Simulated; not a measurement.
# P4Mo4Au4, a composed functional +U: a self-consistent calculation at fixed positions

Program: an electronic-structure code (development build), plane waves with its own PAW datasets. The cell is a known structure type with other elements put in, at an estimated volume. It was generated, and needn't be a real material.

## Input

Lengths are in Å, energies in eV and positions fractional. Keys for the starting density, mixing and convergence are left out.

```yaml
crystal:
  lattice:
    - [6.324574, 0.0, 0.0]
    - [0.0, 4.037972, 0.0]
    - [0.0, 0.0, 7.276683]
  atoms:
    - { symbol: P, position: [0.7567, 0.25, 0.3823] }
    - { symbol: P, position: [0.7433, 0.75, 0.8823] }
    - { symbol: P, position: [0.2567, 0.25, 0.1177] }
    - { symbol: P, position: [0.2433, 0.75, 0.6177] }
    - { symbol: Mo, position: [0.0262, 0.25, 0.8295] }
    - { symbol: Mo, position: [0.4738, 0.75, 0.3295] }
    - { symbol: Mo, position: [0.5262, 0.25, 0.6705] }
    - { symbol: Mo, position: [0.9738, 0.75, 0.1705] }
    - { symbol: Au, position: [0.1418, 0.25, 0.4325] }
    - { symbol: Au, position: [0.3582, 0.75, 0.9325] }
    - { symbol: Au, position: [0.6418, 0.25, 0.0675] }
    - { symbol: Au, position: [0.8582, 0.75, 0.5675] }
kpoints:
  mp_grid: { grid: [3, 5, 3], shift: [0.0, 0.5, 0.0] }
magnetization:
  spin_polarized: false
scf:
  occupations: { method: fermi_dirac }
  lower_state_search: "off"
hamiltonian:
  pseudopotentials: { kind: paw }
  xc: { exchange: slater, correlation: lyp }
  hubbard:
    projectors: all-electron-ortho-atomic
    sites: [{ species: Au, l: d, u_eff: 4.37 }]
basis:
  ecutwfc: 420
```

## Result

- Free energy: -73046.5183 eV per cell, -6087.2099 eV per atom (its zero depends on the PAW datasets)
- Energy extrapolated to zero smearing: -73046.3594 eV per cell
- Valence electrons: 152
- k-points at the start of the run: 12
- Spin: not polarised

Electrons near each atom are the smooth valence density's integral over a sphere (radii in Å: P 1.39, Mo 1.40, Au 1.40). The spheres may overlap, only waves up to 11 Å⁻¹ are summed, and the values aren't ionic charges.

| Atom | Electrons |
|---|---|
| P 1 | 4.96 |
| P 2 | 4.96 |
| P 3 | 4.96 |
| P 4 | 4.96 |
| Mo 5 | 12.50 |
| Mo 6 | 12.50 |
| Mo 7 | 12.50 |
| Mo 8 | 12.50 |
| Au 9 | 18.27 |
| Au 10 | 18.27 |
| Au 11 | 18.27 |
| Au 12 | 18.27 |

Eigenvalues of the Hubbard occupation matrices (for one spin):

- Au 9 5d: 0.94 0.95 0.96 0.98 0.98
- Au 10 5d: 0.94 0.95 0.96 0.98 0.98
- Au 11 5d: 0.94 0.95 0.96 0.98 0.98
- Au 12 5d: 0.94 0.95 0.96 0.98 0.98

Long-wave Fourier components of the smooth valence density, as its integral over the cell times exp(-iG·r), in electrons:

| h k l | d, Å | Re | Im |
|---|---|---|---|
| 1 0 1 | 4.774 | -15.3 | 0.00 |
| 1 0 -1 | 4.774 | -15.3 | 0.00 |
| 0 0 2 | 3.638 | 17.0 | 0.00 |
| 0 1 1 | 3.531 | 3.26 | 0.00 |
| 0 1 -1 | 3.531 | -3.26 | 0.00 |
| 2 0 0 | 3.162 | 12.8 | 0.00 |
| 1 0 2 | 3.154 | 25.4 | 0.00 |
| 1 0 -2 | 3.154 | -25.4 | 0.00 |
| 1 1 1 | 3.083 | 26.0 | 0.00 |
| 1 1 -1 | 3.083 | 26.0 | 0.00 |
| 1 -1 1 | 3.083 | -26.0 | 0.00 |
| 1 -1 -1 | 3.083 | -26.0 | 0.00 |
| 2 0 1 | 2.900 | -9.60 | 0.00 |
| 2 0 -1 | 2.900 | 9.60 | 0.00 |

This state isn't known to be the ground state.
